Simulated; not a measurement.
# Sr2Ag2N4, a composed functional: a self-consistent calculation at fixed positions

Program: an electronic-structure code (development build), plane waves with its own PAW datasets. The cell is a known structure type with other elements put in, at an estimated volume. It was generated, and needn't be a real material.

## Input

Lengths are in Å, energies in eV and positions fractional. Keys for the starting density, mixing and convergence are left out.

```yaml
crystal:
  lattice:
    - [3.697386, 0.0, 0.0]
    - [1.848693, -8.466132, 0.0]
    - [0.0, 0.0, -4.066606]
  atoms:
    - { symbol: Sr, position: [0.3314, 0.3372, 0.75] }
    - { symbol: Sr, position: [0.6686, 0.6628, 0.25] }
    - { symbol: Ag, position: [0.061, 0.878, 0.75] }
    - { symbol: Ag, position: [0.939, 0.122, 0.25] }
    - { symbol: "N", position: [0.945, 0.11, 0.75] }
    - { symbol: "N", position: [0.055, 0.89, 0.25] }
    - { symbol: "N", position: [0.178, 0.644, 0.75] }
    - { symbol: "N", position: [0.822, 0.356, 0.25] }
kpoints:
  mp_grid: { grid: [3, 1, 3], shift: [0, 0, 0] }
magnetization:
  spin_polarized: false
scf:
  occupations: { method: gaussian, width: 0.1122 }
hamiltonian:
  pseudopotentials: { kind: paw }
  xc:
    exchange: pbe
    correlation: pbe
    exx: { coeff: 0.485, omega: 0.179 }
basis:
  ecutwfc: 420
```

## Result

The hybrid ran on the mesh above. Its free energy and density were then corrected to a 5×2×5 mesh, by adding the change that a PBE run showed between the two meshes.

- Free energy: -23817.9102 eV per cell, -2977.2388 eV per atom (its zero depends on the PAW datasets)
- Valence electrons: 78
- k-points at the start of the run: 4
- Spin: not polarised

Electrons near each atom are the smooth valence density's integral over a sphere (radii in Å: Sr 1.40, Ag 1.40, N 1.02). The spheres may overlap, only waves up to 11 Å⁻¹ are summed, and the values aren't ionic charges.

| Atom | Electrons |
|---|---|
| Sr 1 | 8.09 |
| Sr 2 | 8.09 |
| Ag 3 | 18.75 |
| Ag 4 | 18.75 |
| N 5 | 4.90 |
| N 6 | 4.90 |
| N 7 | 4.69 |
| N 8 | 4.69 |

Long-wave Fourier components of the smooth valence density, as its integral over the cell times exp(-iG·r), in electrons:

| h k l | d, Å | Re | Im |
|---|---|---|---|
| 0 1 0 | 8.466 | 17.9 | 0.00 |
| 0 2 0 | 4.233 | -5.19 | 0.00 |
| 0 1 1 | 3.666 | -10.9 | 0.00 |
| 0 1 -1 | 3.666 | 10.9 | 0.00 |
| 1 0 0 | 3.612 | 31.3 | 0.00 |
| 1 1 0 | 3.612 | 31.2 | 0.00 |
| 1 2 0 | 3.093 | 16.6 | 0.00 |
| 1 -1 0 | 3.093 | 16.5 | 0.00 |
| 0 2 1 | 2.933 | -19.4 | 0.00 |
| 0 2 -1 | 2.933 | 19.4 | 0.00 |
| 0 3 0 | 2.822 | -4.43 | 0.00 |
| 1 0 1 | 2.701 | 19.2 | 0.00 |
| 1 0 -1 | 2.701 | -19.2 | 0.00 |
| 1 1 1 | 2.701 | -19.2 | 0.00 |

This state isn't known to be the ground state.
